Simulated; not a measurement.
# ZrCs2Cl6, a composed functional: a self-consistent calculation at fixed positions

Program: an electronic-structure code (development build), plane waves with its own PAW datasets. The cell is a slab in vacuum. It was generated, and needn't be a real material.

## Input

Lengths are in Å, energies in eV and positions fractional. Keys for the starting density, mixing and convergence are left out.

```yaml
crystal:
  lattice:
    - [7.337596, 0.0, 0.0]
    - [3.439172, -6.436603, 0.0]
    - [0.0, 0.0, 20.11758901]
  atoms:
    - { symbol: Zr, position: [0.166301, 0.160471, 0.50111054] }
    - { symbol: Cs, position: [0.477077, 0.488559, 0.57387573] }
    - { symbol: Cs, position: [0.811714, 0.82718, 0.42251584] }
    - { symbol: Cl, position: [0.443967, 0.019014, 0.57455573] }
    - { symbol: Cl, position: [0.990401, 0.466915, 0.57748416] }
    - { symbol: Cl, position: [0.856684, 0.312797, 0.43375284] }
    - { symbol: Cl, position: [0.316302, 0.852504, 0.42674588] }
    - { symbol: Cl, position: [0.320673, 0.313742, 0.43143345] }
    - { symbol: Cl, position: [0.028854, 0.976679, 0.57013129] }
kpoints:
  mp_grid: { grid: [3, 3, 1], shift: [0.0, 0.5, 0.0] }
magnetization:
  spin_polarized: false
scf:
  occupations: { method: gaussian, width: 0.1915 }
  lower_state_search: "off"
hamiltonian:
  pseudopotentials: { kind: paw }
  xc: { exchange: r2scan, correlation: pbe }
efield:
  axis: 3
  dipole_correction: true
basis:
  ecutwfc: 500
```

## Result

- Free energy: -22087.6960 eV per cell, -2454.1884 eV per atom (its zero depends on the PAW datasets)
- Energy extrapolated to zero smearing: -22087.6960 eV per cell
- Valence electrons: 72
- k-points at the start of the run: 5
- Spin: not polarised

Electrons near each atom are the smooth valence density's integral over a sphere (radii in Å: Zr 1.40, Cs 1.40, Cl 1.28). The spheres may overlap, only waves up to 11 Å⁻¹ are summed, and the values aren't ionic charges.

| Atom | Electrons |
|---|---|
| Zr 1 | 10.05 |
| Cs 2 | 6.69 |
| Cs 3 | 6.68 |
| Cl 4 | 6.34 |
| Cl 5 | 6.28 |
| Cl 6 | 6.31 |
| Cl 7 | 6.29 |
| Cl 8 | 6.32 |
| Cl 9 | 6.30 |

Long-wave Fourier components of the smooth valence density, as its integral over the cell times exp(-iG·r), in electrons:

| h k l | d, Å | Re | Im |
|---|---|---|---|
| 0 0 1 | 20.118 | -64.6 | 0.48 |
| 0 0 2 | 10.059 | 45.0 | -0.69 |
| 0 0 3 | 6.706 | -20.0 | 0.50 |
| 1 0 0 | 6.472 | 5.98 | -12.4 |
| 0 1 0 | 6.437 | 6.73 | -10.3 |
| 1 1 0 | 6.276 | -6.06 | -11.5 |
| 1 0 1 | 6.161 | -4.11 | 11.4 |
| 1 0 -1 | 6.161 | -7.47 | 12.3 |
| 0 1 1 | 6.130 | -5.43 | 8.68 |
| 0 1 -1 | 6.130 | -7.51 | 11.6 |
| 1 1 1 | 5.991 | 6.19 | 12.1 |
| 1 1 -1 | 5.991 | 5.03 | 9.98 |
| 1 0 2 | 5.442 | 2.50 | -9.65 |
| 1 0 -2 | 5.442 | 7.99 | -11.0 |

This state isn't known to be the ground state.
